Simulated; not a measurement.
# YO4C4H4, a composed functional: a self-consistent calculation at fixed positions

Program: an electronic-structure code (development build), plane waves with its own PAW datasets. The cell is a known structure type with other elements put in, at an estimated volume. It was generated, and needn't be a real material.

## Input

Lengths are in Å, energies in eV and positions fractional. Keys for the starting density, mixing and convergence are left out.

```yaml
crystal:
  lattice:
    - [3.922375, 3.094617, 0.0]
    - [3.922375, -3.094617, 0.0]
    - [2.053122, 0.0, -6.132578]
  atoms:
    - { symbol: "Y", position: [0.9956, 0.0044, 0.0] }
    - { symbol: O, position: [0.8061, 0.2007, 0.7488] }
    - { symbol: O, position: [0.7993, 0.1939, 0.2512] }
    - { symbol: C, position: [0.392, 0.414, 0.5863] }
    - { symbol: C, position: [0.586, 0.608, 0.4137] }
    - { symbol: H, position: [0.231, 0.538, 0.6679] }
    - { symbol: H, position: [0.462, 0.769, 0.3321] }
    - { symbol: H, position: [0.299541, 0.301958, 0.50174] }
    - { symbol: H, position: [0.698042, 0.700459, 0.49826] }
    - { symbol: C, position: [0.5435, 0.1941, 0.7576] }
    - { symbol: C, position: [0.8059, 0.4565, 0.2424] }
    - { symbol: O, position: [0.4096, 0.0128, 0.9029] }
    - { symbol: O, position: [0.9872, 0.5904, 0.0971] }
kpoints:
  mp_grid: { grid: [4, 4, 3], shift: [0.0, 0.0, 0.0] }
magnetization:
  spin_polarized: false
scf:
  occupations: { method: fermi_dirac, width: 0.0211 }
  lower_state_search: "off"
hamiltonian:
  pseudopotentials: { kind: paw }
  xc: { exchange: r2scan, correlation: pbe }
basis:
  ecutwfc: 500
```

## Result

- Free energy: -7205.4477 eV per cell, -554.2652 eV per atom (its zero depends on the PAW datasets)
- Energy extrapolated to zero smearing: -7205.4411 eV per cell
- Valence electrons: 55
- k-points at the start of the run: 17
- Spin: not polarised

Electrons near each atom are the smooth valence density's integral over a sphere (radii in Å: Y 1.40, O 0.95, C 1.06, H 0.66). The spheres may overlap, only waves up to 11 Å⁻¹ are summed, and the values aren't ionic charges.

| Atom | Electrons |
|---|---|
| Y 1 | 9.64 |
| O 2 | 6.03 |
| O 3 | 6.03 |
| C 4 | 4.65 |
| C 5 | 4.65 |
| H 6 | 0.99 |
| H 7 | 0.99 |
| H 8 | 0.86 |
| H 9 | 0.86 |
| C 10 | 5.25 |
| C 11 | 5.25 |
| O 12 | 6.04 |
| O 13 | 6.04 |

Long-wave Fourier components of the smooth valence density, as its integral over the cell times exp(-iG·r), in electrons:

| h k l | d, Å | Re | Im |
|---|---|---|---|
| 0 0 1 | 6.133 | 9.56 | 0.00 |
| 1 0 0 | 4.758 | 3.68 | 10.3 |
| 0 1 0 | 4.758 | 3.68 | -10.3 |
| 0 1 1 | 4.194 | 18.9 | 9.02 |
| 1 0 1 | 4.194 | 18.9 | -9.02 |
| 1 1 1 | 3.752 | -7.39 | 0.00 |
| 1 1 0 | 3.720 | 8.24 | 0.00 |
| 1 0 -1 | 3.436 | 5.64 | 6.25 |
| 0 1 -1 | 3.436 | 5.64 | -6.25 |
| 1 -1 0 | 3.095 | -5.75 | -1.08 |
| 0 0 2 | 3.066 | -1.78 | 0.00 |
| 0 1 2 | 2.855 | 1.73 | 19.5 |
| 1 0 2 | 2.855 | 1.73 | -19.5 |
| 1 1 2 | 2.852 | 2.00 | 0.00 |

This state isn't known to be the ground state.
